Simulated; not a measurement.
# SrB5, r2SCAN: a self-consistent calculation at fixed positions

Program: an electronic-structure code (development build), plane waves with its own PAW datasets. The cell is a crystal's, with a point defect. It was generated, and needn't be a real material.

## Input

Lengths are in Å, energies in eV and positions fractional. Keys for the starting density, mixing and convergence are left out.

```yaml
crystal:
  lattice:
    - [4.213818, -0.041953, -0.023279]
    - [-0.041953, 4.08048, -0.0327]
    - [-0.023279, -0.0327, 4.173653]
  atoms:
    - { symbol: Sr, position: [0.998105, 0.008529, 0.996551] }
    - { symbol: B, position: [0.50482, 0.505565, 0.221525] }
    - { symbol: B, position: [0.503214, 0.503396, 0.770811] }
    - { symbol: B, position: [0.18034, 0.489042, 0.504494] }
    - { symbol: B, position: [0.7933, 0.508462, 0.500317] }
    - { symbol: B, position: [0.503314, 0.789862, 0.500507] }
kpoints:
  mp_grid: { grid: [4, 5, 4], shift: [0.0, 0.5, 0.5] }
magnetization:
  spin_polarized: false
scf:
  occupations: { method: gaussian, width: 0.0819 }
  lower_state_search: "off"
hamiltonian:
  pseudopotentials: { kind: paw }
  xc: r2scan
basis:
  ecutwfc: 500
```

## Result

- Free energy: -4336.9689 eV per cell, -722.8281 eV per atom (its zero depends on the PAW datasets)
- Energy extrapolated to zero smearing: -4336.9632 eV per cell
- Valence electrons: 25
- k-points at the start of the run: 40
- Spin: not polarised

Electrons near each atom are the smooth valence density's integral over a sphere (radii in Å: Sr 1.40, B 1.15). The spheres may overlap, only waves up to 11 Å⁻¹ are summed, and the values aren't ionic charges.

| Atom | Electrons |
|---|---|
| Sr 1 | 8.07 |
| B 2 | 3.29 |
| B 3 | 3.33 |
| B 4 | 3.30 |
| B 5 | 3.59 |
| B 6 | 3.36 |

Long-wave Fourier components of the smooth valence density, as its integral over the cell times exp(-iG·r), in electrons:

| h k l | d, Å | Re | Im |
|---|---|---|---|
| 1 0 0 | 4.213 | 1.76 | 0.36 |
| 0 0 1 | 4.173 | 0.86 | 0.23 |
| 0 1 0 | 4.080 | -1.30 | 1.67 |
| 1 0 -1 | 2.982 | 4.42 | -0.18 |
| 1 -1 0 | 2.961 | 6.14 | 1.54 |
| 1 0 1 | 2.948 | 4.48 | 0.02 |
| 0 1 -1 | 2.941 | 6.49 | -1.60 |
| 1 1 0 | 2.901 | 5.61 | -1.74 |
| 0 1 1 | 2.894 | 6.41 | -1.49 |
| 1 -1 1 | 2.419 | 4.41 | -0.47 |
| 1 -1 -1 | 2.411 | 4.45 | -0.64 |
| 1 1 -1 | 2.404 | 4.72 | 0.74 |
| 1 1 1 | 2.361 | 4.44 | 0.81 |
| 2 0 0 | 2.107 | 3.43 | -0.18 |

This state isn't known to be the ground state.
